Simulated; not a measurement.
# BaCd4Si3, PBE with spin-orbit coupling: a self-consistent calculation at fixed positions

Program: an electronic-structure code (development build), plane waves with its own PAW datasets. The cell is a known structure type with other elements put in, at an estimated volume. It was generated, and needn't be a real material.

## Input

Lengths are in Å, energies in eV and positions fractional. Keys for the starting density, mixing and convergence are left out.

```yaml
crystal:
  lattice:
    - [4.843011, 0.0, 0.0]
    - [0.0, 4.843011, 0.0]
    - [0.0, 0.0, 9.141464]
  atoms:
    - { symbol: Ba, position: [0.0, 0.0, 0.0] }
    - { symbol: Cd, position: [0.0, 0.5, 0.31879] }
    - { symbol: Cd, position: [0.5, 0.0, 0.31879] }
    - { symbol: Cd, position: [0.0, 0.5, 0.68121] }
    - { symbol: Cd, position: [0.5, 0.0, 0.68121] }
    - { symbol: Si, position: [0.0, 0.0, 0.5] }
    - { symbol: Si, position: [0.5, 0.5, 0.14723] }
    - { symbol: Si, position: [0.5, 0.5, 0.85277] }
kpoints:
  mp_grid: { grid: [4, 4, 2], shift: [0.5, 0.5, 0.5] }
magnetization:
  noncollinear: true
  spin_orbit: true
scf:
  occupations: { method: methfessel_paxton, width: 0.108 }
hamiltonian:
  pseudopotentials: { kind: paw_fr }
  xc: pbe
basis:
  ecutwfc: 420
```

## Result

- Free energy: -40890.5686 eV per cell, -5111.3211 eV per atom (its zero depends on the PAW datasets)
- Energy extrapolated to zero smearing: -40890.5692 eV per cell
- Valence electrons: 102
- k-points at the start of the run: 3
- Spin: spinor wavefunctions, with every site's spin moment under 0.01 μB

Electrons near each atom are the smooth valence density's integral over a sphere (radii in Å: Ba 1.40, Cd 1.40, Si 1.40). The spheres may overlap, only waves up to 11 Å⁻¹ are summed, and the values aren't ionic charges.

| Atom | Electrons |
|---|---|
| Ba 1 | 7.33 |
| Cd 2 | 18.66 |
| Cd 3 | 18.66 |
| Cd 4 | 18.66 |
| Cd 5 | 18.66 |
| Si 6 | 3.01 |
| Si 7 | 3.02 |
| Si 8 | 3.02 |

Long-wave Fourier components of the smooth valence density, as its integral over the cell times exp(-iG·r), in electrons:

| h k l | d, Å | Re | Im |
|---|---|---|---|
| 0 0 1 | 9.142 | -22.5 | 0.00 |
| 0 1 0 | 4.843 | 3.72 | 0.00 |
| 1 0 0 | 4.843 | 3.72 | 0.00 |
| 0 0 2 | 4.571 | -36.0 | 0.00 |
| 0 1 1 | 4.279 | 0.75 | 0.00 |
| 0 1 -1 | 4.279 | 0.75 | 0.00 |
| 1 0 1 | 4.279 | 0.75 | 0.00 |
| 1 0 -1 | 4.279 | 0.75 | 0.00 |
| 1 1 0 | 3.425 | -49.8 | 0.00 |
| 1 -1 0 | 3.425 | -49.8 | 0.00 |
| 0 1 2 | 3.324 | 6.19 | 0.00 |
| 0 1 -2 | 3.324 | 6.19 | 0.00 |
| 1 0 2 | 3.324 | 6.19 | 0.00 |
| 1 0 -2 | 3.324 | 6.19 | 0.00 |

This state isn't known to be the ground state.
